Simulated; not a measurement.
# ZrK2B2O6, a composed functional: a self-consistent calculation at fixed positions

Program: an electronic-structure code (development build), plane waves with its own PAW datasets. The cell is a slab in vacuum. It was generated, and needn't be a real material.

## Input

Lengths are in Å, energies in eV and positions fractional. Keys for the starting density, mixing and convergence are left out.

```yaml
crystal:
  lattice:
    - [5.325042, 0.0, 0.0]
    - [-2.260932, -6.114815, 0.0]
    - [0.0, 0.0, 11.841896]
  atoms:
    - { symbol: Zr, position: [0.058658, 0.969535, 0.039328] }
    - { symbol: K, position: [0.366375, 0.588164, 0.130424] }
    - { symbol: K, position: [0.158068, 0.20903, 0.3524] }
    - { symbol: B, position: [0.619607, 0.142059, 0.196456] }
    - { symbol: B, position: [0.893814, 0.685186, 0.281003] }
    - { symbol: O, position: [0.403884, 0.144021, 0.145247] }
    - { symbol: O, position: [0.876965, 0.175785, 0.143109] }
    - { symbol: O, position: [0.587636, 0.056478, 0.332772] }
    - { symbol: O, position: [0.623019, 0.616917, 0.346616] }
    - { symbol: O, position: [0.101796, 0.652358, 0.349721] }
    - { symbol: O, position: [0.896226, 0.698749, 0.165437] }
kpoints:
  mp_grid: { grid: [4, 3, 1], shift: [0.5, 0.5, 0.0] }
magnetization:
  spin_polarized: false
scf:
  occupations: { method: fermi_dirac }
  lower_state_search: "off"
hamiltonian:
  pseudopotentials: { kind: paw }
  xc: { exchange: { slater: 0.24, rpw86: 0.76 }, correlation: pbe }
basis:
  ecutwfc: 420
```

## Result

- Free energy: -10962.3880 eV per cell, -996.5807 eV per atom (its zero depends on the PAW datasets)
- Energy extrapolated to zero smearing: -10962.2180 eV per cell
- Valence electrons: 72
- k-points at the start of the run: 6
- Spin: not polarised

Electrons near each atom are the smooth valence density's integral over a sphere (radii in Å: Zr 1.40, K 1.40, B 1.15, O 0.95). The spheres may overlap, only waves up to 11 Å⁻¹ are summed, and the values aren't ionic charges.

| Atom | Electrons |
|---|---|
| Zr 1 | 9.74 |
| K 2 | 7.83 |
| K 3 | 7.82 |
| B 4 | 4.47 |
| B 5 | 4.45 |
| O 6 | 5.86 |
| O 7 | 5.69 |
| O 8 | 5.41 |
| O 9 | 5.46 |
| O 10 | 5.56 |
| O 11 | 5.78 |

Long-wave Fourier components of the smooth valence density, as its integral over the cell times exp(-iG·r), in electrons:

| h k l | d, Å | Re | Im |
|---|---|---|---|
| 0 0 1 | 11.842 | 12.1 | -50.6 |
| 0 1 0 | 6.115 | 7.54 | 1.26 |
| 0 0 2 | 5.921 | -10.3 | -5.58 |
| 0 1 1 | 5.433 | 8.65 | -0.97 |
| 0 1 -1 | 5.433 | 8.22 | 1.69 |
| 1 0 0 | 4.995 | 6.78 | -3.87 |
| 1 -1 0 | 4.761 | 7.83 | -3.99 |
| 1 0 1 | 4.602 | 5.11 | -3.50 |
| 1 0 -1 | 4.602 | 5.63 | -0.95 |
| 1 -1 1 | 4.417 | 3.36 | -4.77 |
| 1 -1 -1 | 4.417 | 6.96 | -0.81 |
| 0 1 2 | 4.254 | 4.25 | -3.39 |
| 0 1 -2 | 4.254 | 7.20 | 4.34 |
| 0 0 3 | 3.947 | 6.41 | -16.3 |

This state isn't known to be the ground state.
